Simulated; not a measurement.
# ZrPd3, a composed functional: a self-consistent calculation at fixed positions

Program: an electronic-structure code (development build), plane waves with its own PAW datasets. The cell is a known structure type with other elements put in, at an estimated volume. It was generated, and needn't be a real material.

## Input

Lengths are in Å, energies in eV and positions fractional. Keys for the starting density, mixing and convergence are left out.

```yaml
crystal:
  lattice:
    - [3.878325, 0.0, 0.0]
    - [0.0, 3.878325, 0.0]
    - [0.0, 0.0, 3.878325]
  atoms:
    - { symbol: Zr, position: [0.0, 0.0, 0.0] }
    - { symbol: Pd, position: [0.0, 0.5, 0.5] }
    - { symbol: Pd, position: [0.5, 0.0, 0.5] }
    - { symbol: Pd, position: [0.5, 0.5, 0.0] }
kpoints:
  mp_grid: { grid: [5, 5, 5], shift: [0.0, 0.0, 0.0] }
magnetization:
  spin_polarized: false
scf:
  occupations: { method: fermi_dirac }
  lower_state_search: "off"
hamiltonian:
  pseudopotentials: { kind: paw }
  xc: { exchange: r2scan, correlation: pbesol }
basis:
  ecutwfc: 500
```

## Result

- Free energy: -25186.8614 eV per cell, -6296.7153 eV per atom (its zero depends on the PAW datasets)
- Energy extrapolated to zero smearing: -25186.8452 eV per cell
- Valence electrons: 66
- k-points at the start of the run: 10
- Spin: not polarised

Electrons near each atom are the smooth valence density's integral over a sphere (radii in Å: Zr 1.40, Pd 1.40). The spheres may overlap, only waves up to 11 Å⁻¹ are summed, and the values aren't ionic charges.

| Atom | Electrons |
|---|---|
| Zr 1 | 10.24 |
| Pd 2 | 17.67 |
| Pd 3 | 17.67 |
| Pd 4 | 17.67 |

Long-wave Fourier components of the smooth valence density, as the integral over the cell of the density times exp(-iG·r), in electrons:

| h k l | d, Å | Re | Im |
|---|---|---|---|
| 0 0 1 | 3.878 | -6.23 | 0.00 |
| 0 1 0 | 3.878 | -6.23 | 0.00 |
| 1 0 0 | 3.878 | -6.23 | 0.00 |
| 0 1 1 | 2.742 | -5.56 | 0.00 |
| 0 1 -1 | 2.742 | -5.56 | 0.00 |
| 1 0 1 | 2.742 | -5.56 | 0.00 |
| 1 0 -1 | 2.742 | -5.56 | 0.00 |
| 1 1 0 | 2.742 | -5.56 | 0.00 |
| 1 -1 0 | 2.742 | -5.56 | 0.00 |
| 1 1 1 | 2.239 | 29.8 | 0.00 |
| 1 1 -1 | 2.239 | 29.8 | 0.00 |
| 1 -1 1 | 2.239 | 29.8 | 0.00 |
| 1 -1 -1 | 2.239 | 29.8 | 0.00 |
| 0 0 2 | 1.939 | 24.1 | 0.00 |

This state isn't known to be the ground state.
